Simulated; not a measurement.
# Sn2As2Na, a composed functional: a self-consistent calculation at fixed positions

Program: an electronic-structure code (development build), plane waves with its own PAW datasets. The cell is a crystal's, with a point defect. It was generated, and needn't be a real material.

## Input

Lengths are in Å, energies in eV and positions fractional. Keys for the starting density, mixing and convergence are left out.

```yaml
crystal:
  lattice:
    - [1.983135, 3.410793, 0.012233]
    - [-1.939884, 3.385822, -0.038497]
    - [0.148665, -0.044436, 11.894836]
  atoms:
    - { symbol: Sn, position: [0.001473, 0.010987, 0.360107] }
    - { symbol: Sn, position: [0.030328, 0.981553, 0.861638] }
    - { symbol: As, position: [0.350405, 0.315445, 0.476676] }
    - { symbol: As, position: [0.654999, 0.679326, 0.970941] }
    - { symbol: Na, position: [0.33111, 0.331704, 0.143828] }
kpoints:
  mp_grid: { grid: [3, 3, 1], shift: [0, 0, 0] }
magnetization:
  spin_polarized: false
scf:
  occupations: { method: fermi_dirac, width: 0.0258 }
hamiltonian:
  pseudopotentials: { kind: paw }
  xc:
    exchange: hjs_pbesol
    correlation: pbesol
    exx: { coeff: 0.271, omega: 0.247 }
basis:
  ecutwfc: 420
```

## Result

The hybrid ran on the mesh above. Its free energy and density were then corrected to a 5×5×2 mesh, by adding the change that a PBEsol run showed between the two meshes.

- Free energy: -23086.6085 eV per cell, -4617.3217 eV per atom (its zero depends on the PAW datasets)
- Valence electrons: 67
- k-points at the start of the run: 5
- Spin: not polarised

Electrons near each atom are the smooth valence density's integral over a sphere (radii in Å: Sn 1.40, As 1.40, Na 1.40). The spheres may overlap, only waves up to 11 Å⁻¹ are summed, and the values aren't ionic charges.

| Atom | Electrons |
|---|---|
| Sn 1 | 12.27 |
| Sn 2 | 12.26 |
| As 3 | 13.95 |
| As 4 | 14.17 |
| Na 5 | 8.23 |

Long-wave Fourier components of the smooth valence density, as the integral over the cell of the density times exp(-iG·r), in electrons:

| h k l | d, Å | Re | Im |
|---|---|---|---|
| 0 0 1 | 11.892 | 5.38 | -6.40 |
| 0 0 2 | 5.946 | 19.2 | 24.1 |
| 0 0 3 | 3.964 | -6.91 | -1.63 |
| 1 0 0 | 3.416 | 1.97 | -7.58 |
| 1 1 0 | 3.398 | 3.39 | 4.51 |
| 0 1 0 | 3.378 | 5.50 | -5.73 |
| 1 0 1 | 3.299 | -8.25 | 14.8 |
| 1 1 -1 | 3.274 | -9.75 | -17.0 |
| 0 1 -1 | 3.272 | 6.79 | 14.1 |
| 1 0 -1 | 3.267 | 4.60 | 10.2 |
| 1 1 1 | 3.260 | 5.45 | -11.9 |
| 0 1 1 | 3.228 | -11.4 | 18.6 |
| 1 0 2 | 2.986 | -17.7 | 16.9 |
| 0 0 4 | 2.973 | -5.22 | 9.66 |

This state isn't known to be the ground state.
